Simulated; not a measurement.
# GaKTe2, PBEsol: a self-consistent calculation at fixed positions

Program: an electronic-structure code (development build), plane waves with its own PAW datasets. The cell is a known structure type with other elements put in, then strained and with its atoms displaced. It was generated, and needn't be a real material.

## Input

Lengths are in Å, energies in eV and positions fractional. Keys for the starting density, mixing and convergence are left out.

```yaml
crystal:
  lattice:
    - [4.435017, 0.026244, -0.057611]
    - [-2.194781, 3.792047, 0.024854]
    - [-0.117066, -2.544847, 7.754102]
  atoms:
    - { symbol: Ga, position: [0.983014, 0.006354, 0.014463] }
    - { symbol: K, position: [0.503173, 0.983616, 0.519581] }
    - { symbol: Te, position: [0.276082, 0.5031, 0.778592] }
    - { symbol: Te, position: [0.804775, 0.507763, 0.210729] }
kpoints:
  mp_grid: { grid: [5, 5, 3], shift: [0.5, 0.0, 0.5] }
magnetization:
  spin_polarized: false
scf:
  occupations: { method: fermi_dirac }
  lower_state_search: "off"
hamiltonian:
  pseudopotentials: { kind: paw }
  xc: pbesol
basis:
  ecutwfc: 420
```

## Result

- Free energy: -19063.6170 eV per cell, -4765.9043 eV per atom (its zero depends on the PAW datasets)
- Energy extrapolated to zero smearing: -19063.5965 eV per cell
- Valence electrons: 54
- k-points at the start of the run: 38
- Spin: not polarised

Electrons near each atom are the smooth valence density's integral over a sphere (radii in Å: Ga 1.40, K 1.40, Te 1.40). The spheres may overlap, only waves up to 11 Å⁻¹ are summed, and the values aren't ionic charges.

| Atom | Electrons |
|---|---|
| Ga 1 | 11.61 |
| K 2 | 7.88 |
| Te 3 | 14.07 |
| Te 4 | 14.07 |

Long-wave Fourier components of the smooth valence density, as the integral over the cell of the density times exp(-iG·r), in electrons:

| h k l | d, Å | Re | Im |
|---|---|---|---|
| 0 0 1 | 7.750 | 10.3 | 0.14 |
| 0 0 2 | 3.875 | -4.80 | -4.70 |
| 1 0 0 | 3.785 | 5.92 | 0.61 |
| 1 -1 0 | 3.774 | 2.32 | 2.55 |
| 0 1 -1 | 3.756 | -0.88 | -0.49 |
| 1 0 -1 | 3.682 | -4.54 | 8.55 |
| 0 1 0 | 3.614 | -6.13 | 0.95 |
| 1 -1 1 | 3.599 | -5.66 | 3.13 |
| 1 -1 -1 | 3.219 | 32.9 | -2.59 |
| 0 1 -2 | 3.186 | 32.0 | 1.31 |
| 1 0 1 | 3.176 | 33.5 | -4.86 |
| 1 0 -2 | 3.001 | -5.09 | 4.36 |
| 0 1 1 | 2.942 | 0.27 | -1.07 |
| 1 -1 2 | 2.917 | -1.94 | 2.42 |

This state isn't known to be the ground state.
